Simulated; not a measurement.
# SnGa4O8, a composed functional: a self-consistent calculation at fixed positions

Program: an electronic-structure code (development build), plane waves with its own PAW datasets. The cell is a known structure type with other elements put in, then strained and with its atoms displaced. It was generated, and needn't be a real material.

## Input

Lengths are in Å, energies in eV and positions fractional. Keys for the starting density, mixing and convergence are left out.

```yaml
crystal:
  lattice:
    - [0.024057, 3.085026, 0.022776]
    - [6.324022, -1.493802, 0.032353]
    - [-0.748128, 1.478689, -8.084101]
  atoms:
    - { symbol: Sn, position: [0.958951, 0.995901, 0.003718] }
    - { symbol: Ga, position: [0.776704, 0.161413, 0.627867] }
    - { symbol: Ga, position: [0.239252, 0.840927, 0.356555] }
    - { symbol: Ga, position: [0.445436, 0.633149, 0.719151] }
    - { symbol: Ga, position: [0.504324, 0.349572, 0.285055] }
    - { symbol: O, position: [0.186661, 0.124612, 0.775831] }
    - { symbol: O, position: [0.870843, 0.893536, 0.210431] }
    - { symbol: O, position: [0.625882, 0.815503, 0.550447] }
    - { symbol: O, position: [0.390488, 0.194779, 0.450709] }
    - { symbol: O, position: [0.428018, 0.796488, 0.911749] }
    - { symbol: O, position: [0.570076, 0.210473, 0.087026] }
    - { symbol: O, position: [0.907093, 0.476727, 0.687089] }
    - { symbol: O, position: [0.140273, 0.538245, 0.338827] }
kpoints:
  mp_grid: { grid: [6, 3, 3], shift: [0.0, 0.0, 0.0] }
magnetization:
  spin_polarized: false
scf:
  occupations: { method: gaussian, width: 0.0204 }
  lower_state_search: "off"
hamiltonian:
  pseudopotentials: { kind: paw }
  xc: { exchange: { rpw86: 0.29, b88: 0.71 }, correlation: pbe }
basis:
  ecutwfc: 420
```

## Result

- Free energy: -25808.2133 eV per cell, -1985.2472 eV per atom (its zero depends on the PAW datasets)
- Energy extrapolated to zero smearing: -25808.2133 eV per cell
- Valence electrons: 114
- k-points at the start of the run: 28
- Spin: not polarised

Electrons near each atom are the smooth valence density's integral over a sphere (radii in Å: Sn 1.40, Ga 1.40, O 0.95). The spheres may overlap, only waves up to 11 Å⁻¹ are summed, and the values aren't ionic charges.

| Atom | Electrons |
|---|---|
| Sn 1 | 12.89 |
| Ga 2 | 12.41 |
| Ga 3 | 12.43 |
| Ga 4 | 13.43 |
| Ga 5 | 13.52 |
| O 6 | 5.70 |
| O 7 | 5.83 |
| O 8 | 5.66 |
| O 9 | 5.75 |
| O 10 | 5.80 |
| O 11 | 5.80 |
| O 12 | 5.79 |
| O 13 | 5.73 |

Long-wave Fourier components of the smooth valence density, as its integral over the cell times exp(-iG·r), in electrons:

| h k l | d, Å | Re | Im |
|---|---|---|---|
| 0 0 1 | 8.089 | -12.4 | -0.33 |
| 0 1 0 | 6.304 | 14.2 | -0.74 |
| 0 1 -1 | 5.233 | 13.8 | 3.47 |
| 0 1 1 | 4.747 | 8.71 | -0.97 |
| 0 0 2 | 4.045 | -13.8 | -0.10 |
| 0 1 -2 | 3.571 | 33.9 | 1.53 |
| 0 1 2 | 3.259 | 9.08 | -2.40 |
| 0 2 0 | 3.152 | -8.25 | -0.02 |
| 0 2 -1 | 3.042 | -20.8 | 0.14 |
| 1 0 0 | 2.976 | -10.8 | -2.42 |
| 1 -1 1 | 2.942 | -11.1 | -1.77 |
| 1 0 1 | 2.935 | -0.61 | 3.34 |
| 1 -1 0 | 2.932 | 0.44 | 2.75 |
| 0 2 1 | 2.842 | 39.2 | 3.09 |

This state isn't known to be the ground state.
